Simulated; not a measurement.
# Se8Hg4, PBEsol: a self-consistent calculation at fixed positions

Program: an electronic-structure code (development build), plane waves with its own PAW datasets. The cell is a known structure type with other elements put in, at an estimated volume, with no exact symmetry. It was generated, and needn't be a real material.

## Input

Lengths are in Å, energies in eV and positions fractional. Keys for the starting density, mixing and convergence are left out.

```yaml
crystal:
  lattice:
    - [8.2325868, -0.13261243, -0.00420431]
    - [-0.06630622, 4.16455661, 0.06413558]
    - [-0.00423508, 0.12921603, 8.20501065]
  atoms:
    - { symbol: Se, position: [0.114298, 0.181158, 0.495488] }
    - { symbol: Se, position: [0.380044, 0.672232, 0.49573] }
    - { symbol: Se, position: [0.878671, 0.812305, 0.504076] }
    - { symbol: Se, position: [0.615117, 0.321343, 0.495523] }
    - { symbol: Hg, position: [0.117262, 0.717154, 0.777567] }
    - { symbol: Hg, position: [0.372818, 0.228224, 0.223972] }
    - { symbol: Hg, position: [0.873037, 0.289449, 0.216683] }
    - { symbol: Hg, position: [0.627433, 0.779617, 0.776722] }
    - { symbol: Se, position: [0.118776, 0.74147, 0.136227] }
    - { symbol: Se, position: [0.376071, 0.239887, 0.870079] }
    - { symbol: Se, position: [0.877998, 0.259759, 0.863632] }
    - { symbol: Se, position: [0.614245, 0.760799, 0.136575] }
kpoints:
  mp_grid: { grid: [3, 4, 3], shift: [0.0, 0.5, 0.5] }
magnetization:
  spin_polarized: false
scf:
  occupations: { method: gaussian, width: 0.052 }
  lower_state_search: "off"
hamiltonian:
  pseudopotentials: { kind: paw }
  xc: pbesol
basis:
  ecutwfc: 420
```

## Result

- Free energy: -98061.9230 eV per cell, -8171.8269 eV per atom (its zero depends on the PAW datasets)
- Energy extrapolated to zero smearing: -98061.9127 eV per cell
- Valence electrons: 208
- k-points at the start of the run: 18
- Spin: not polarised

Electrons near each atom are the smooth valence density's integral over a sphere (radii in Å: Se 1.40, Hg 1.40). The spheres may overlap, only waves up to 11 Å⁻¹ are summed, and the values aren't ionic charges.

| Atom | Electrons |
|---|---|
| Se 1 | 14.84 |
| Se 2 | 14.82 |
| Se 3 | 14.85 |
| Se 4 | 14.82 |
| Hg 5 | 18.45 |
| Hg 6 | 18.45 |
| Hg 7 | 18.45 |
| Hg 8 | 18.44 |
| Se 9 | 14.73 |
| Se 10 | 14.71 |
| Se 11 | 14.75 |
| Se 12 | 14.72 |

Long-wave Fourier components of the smooth valence density, as its integral over the cell times exp(-iG·r), in electrons:

| h k l | d, Å | Re | Im |
|---|---|---|---|
| 1 0 0 | 8.229 | 0.65 | 0.54 |
| 0 0 1 | 8.202 | -6.96 | -1.16 |
| 1 0 -1 | 5.810 | 2.22 | -2.06 |
| 1 0 1 | 5.809 | -1.43 | 1.84 |
| 0 1 0 | 4.161 | -3.08 | 0.01 |
| 2 0 0 | 4.115 | 8.28 | 0.38 |
| 0 0 2 | 4.101 | -12.6 | 0.68 |
| 1 -1 0 | 3.762 | 6.40 | -0.51 |
| 0 1 1 | 3.759 | -19.2 | 0.61 |
| 2 0 -1 | 3.678 | -21.9 | 0.66 |
| 2 0 1 | 3.677 | 17.3 | 0.84 |
| 1 0 -2 | 3.671 | -2.43 | 0.36 |
| 1 0 2 | 3.670 | 0.64 | -2.06 |
| 1 1 0 | 3.667 | 3.97 | 0.81 |

This state isn't known to be the ground state.
